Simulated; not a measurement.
# Tl2HgGe2Fe4PbS4Li2, a composed functional: a self-consistent calculation at fixed positions

Program: an electronic-structure code (development build), plane waves with its own PAW datasets. The cell is a stack of two films. It was generated, and needn't be a real material.

## Input

Lengths are in Å, energies in eV and positions fractional. Keys for the starting density, mixing and convergence are left out.

```yaml
crystal:
  lattice:
    - [5.860185, -0.095398, -0.015132]
    - [-2.080299, 5.596037, 0.056918]
    - [-0.02666, 0.097348, 10.516294]
  atoms:
    - { symbol: Tl, position: [0.693296, 0.796933, 0.084138] }
    - { symbol: Tl, position: [0.531518, 0.019164, 0.305758] }
    - { symbol: Hg, position: [0.975322, 0.487906, 0.322087] }
    - { symbol: Ge, position: [0.229729, 0.272464, 0.09338] }
    - { symbol: Fe, position: [0.419263, 0.5187, 0.295233] }
    - { symbol: Fe, position: [0.257898, 0.96157, 0.08998] }
    - { symbol: Fe, position: [0.834494, 0.309606, 0.136671] }
    - { symbol: Fe, position: [0.983831, 0.938311, 0.361386] }
    - { symbol: Pb, position: [0.36268, 0.757127, 0.78984] }
    - { symbol: Ge, position: [0.059102, 0.078265, 0.52934] }
    - { symbol: S, position: [0.012888, 0.640417, 0.561461] }
    - { symbol: S, position: [0.638019, 0.978945, 0.586723] }
    - { symbol: S, position: [0.228573, 0.261618, 0.738842] }
    - { symbol: S, position: [0.777677, 0.663497, 0.867051] }
    - { symbol: Li, position: [0.718361, 0.441039, 0.698219] }
    - { symbol: Li, position: [0.947714, 0.11213, 0.906516] }
kpoints:
  mp_grid: { grid: [4, 3, 2], shift: [0.5, 0.5, 0.5] }
magnetization:
  spin_polarized: false
scf:
  occupations: { method: fermi_dirac, width: 0.0155 }
  lower_state_search: "off"
hamiltonian:
  pseudopotentials: { kind: paw }
  xc: { exchange: r2scan, correlation: pbe }
basis:
  ecutwfc: 500
```

## Result

- Free energy: -79225.9963 eV per cell, -4951.6248 eV per atom (its zero depends on the PAW datasets)
- Energy extrapolated to zero smearing: -79225.9949 eV per cell
- Valence electrons: 182
- k-points at the start of the run: 12
- Spin: not polarised

Electrons near each atom are the smooth valence density's integral over a sphere (radii in Å: Tl 1.40, Hg 1.40, Ge 1.40, Fe 1.40, Pb 1.40, S 1.32, Li 1.40). The spheres may overlap, only waves up to 11 Å⁻¹ are summed, and the values aren't ionic charges.

| Atom | Electrons |
|---|---|
| Tl 1 | 11.31 |
| Tl 2 | 11.33 |
| Hg 3 | 18.80 |
| Ge 4 | 13.54 |
| Fe 5 | 15.21 |
| Fe 6 | 15.78 |
| Fe 7 | 15.60 |
| Fe 8 | 15.71 |
| Pb 9 | 11.84 |
| Ge 10 | 13.31 |
| S 11 | 5.29 |
| S 12 | 5.28 |
| S 13 | 5.27 |
| S 14 | 5.36 |
| Li 15 | 2.98 |
| Li 16 | 2.85 |

Long-wave Fourier components of the smooth valence density, as its integral over the cell times exp(-iG·r), in electrons:

| h k l | d, Å | Re | Im |
|---|---|---|---|
| 0 0 1 | 10.515 | 2.88 | -54.8 |
| 0 1 0 | 5.561 | 12.2 | -0.91 |
| 1 0 0 | 5.460 | 21.8 | -11.6 |
| 0 0 2 | 5.257 | -18.0 | -7.33 |
| 0 1 1 | 4.954 | -16.3 | 1.45 |
| 1 -1 0 | 4.883 | 6.39 | 7.87 |
| 0 1 -1 | 4.879 | 12.0 | -9.34 |
| 1 0 1 | 4.849 | -14.7 | -14.7 |
| 1 0 -1 | 4.842 | -22.6 | 7.20 |
| 1 -1 -1 | 4.454 | -1.79 | -5.01 |
| 1 -1 1 | 4.405 | -4.09 | 2.56 |
| 0 1 2 | 3.856 | 6.55 | -17.5 |
| 1 0 2 | 3.791 | 15.5 | 4.37 |
| 0 1 -2 | 3.786 | 51.7 | 7.58 |

This state isn't known to be the ground state.
